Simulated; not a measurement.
# Mn2Cd2O8, PBE with spin-orbit coupling: a self-consistent calculation at fixed positions

Program: an electronic-structure code (development build), plane waves with its own PAW datasets. The cell is a known structure type with other elements put in, then strained and with its atoms displaced. It was generated, and needn't be a real material.

## Input

Lengths are in Å, energies in eV and positions fractional. Keys for the starting density, mixing and convergence are left out.

```yaml
crystal:
  lattice:
    - [2.917845, 4.400577, -0.006623]
    - [2.9414, -4.416141, 0.119933]
    - [-0.132244, 0.097592, -6.955221]
  atoms:
    - { symbol: Mn, position: [0.017339, 0.001385, 0.017401] }
    - { symbol: Mn, position: [0.96191, 0.979666, 0.473988] }
    - { symbol: Cd, position: [0.372065, 0.651661, 0.743267] }
    - { symbol: Cd, position: [0.672926, 0.361501, 0.252632] }
    - { symbol: O, position: [0.257615, 0.788242, 0.985304] }
    - { symbol: O, position: [0.733501, 0.240559, 0.469179] }
    - { symbol: O, position: [0.756965, 0.246005, 0.059815] }
    - { symbol: O, position: [0.237109, 0.738572, 0.544369] }
    - { symbol: O, position: [0.735745, 0.804401, 0.744302] }
    - { symbol: O, position: [0.294598, 0.227457, 0.250562] }
    - { symbol: O, position: [0.789357, 0.723863, 0.274046] }
    - { symbol: O, position: [0.267307, 0.321442, 0.779241] }
kpoints:
  mp_grid: { grid: [4, 4, 3], shift: [0.5, 0.0, 0.5] }
magnetization:
  noncollinear: true
  spin_orbit: true
scf:
  occupations: { method: gaussian, width: 0.1406 }
hamiltonian:
  pseudopotentials: { kind: paw_fr }
  xc: pbe
basis:
  ecutwfc: 420
```

## Result

- Free energy: -28820.2628 eV per cell, -2401.6886 eV per atom (its zero depends on the PAW datasets)
- Energy extrapolated to zero smearing: -28820.1707 eV per cell
- Valence electrons: 118
- k-points at the start of the run: 24
- Spin: spinor wavefunctions, with every site's spin moment under 0.01 μB

Electrons near each atom are the smooth valence density's integral over a sphere (radii in Å: Mn 1.40, Cd 1.40, O 0.95). The spheres may overlap, only waves up to 11 Å⁻¹ are summed, and the values aren't ionic charges.

| Atom | Electrons |
|---|---|
| Mn 1 | 13.97 |
| Mn 2 | 14.16 |
| Cd 3 | 20.99 |
| Cd 4 | 21.43 |
| O 5 | 5.46 |
| O 6 | 5.62 |
| O 7 | 5.86 |
| O 8 | 5.62 |
| O 9 | 5.61 |
| O 10 | 5.57 |
| O 11 | 5.70 |
| O 12 | 5.72 |

Long-wave Fourier components of the smooth valence density, as its integral over the cell times exp(-iG·r), in electrons:

| h k l | d, Å | Re | Im |
|---|---|---|---|
| 0 0 1 | 6.949 | -1.11 | -4.82 |
| 0 1 0 | 4.888 | 5.37 | 2.34 |
| 1 0 0 | 4.867 | 3.99 | 4.32 |
| 1 -1 0 | 4.407 | 13.4 | -0.19 |
| 0 1 -1 | 4.090 | 31.3 | -0.81 |
| 1 0 -1 | 4.017 | -28.9 | 1.31 |
| 1 0 1 | 3.957 | 30.2 | -13.4 |
| 0 1 1 | 3.911 | -27.2 | -6.05 |
| 1 -1 1 | 3.770 | -35.5 | -1.79 |
| 1 -1 -1 | 3.675 | 36.2 | -3.43 |
| 0 0 2 | 3.475 | -9.70 | 0.16 |
| 1 1 0 | 2.928 | 45.5 | 2.17 |
| 0 1 -2 | 2.898 | 35.0 | 0.07 |
| 1 0 -2 | 2.850 | 36.1 | -3.03 |

A later search on this cell and these settings reached a state 256 meV per atom lower, so the state above isn't the ground state.
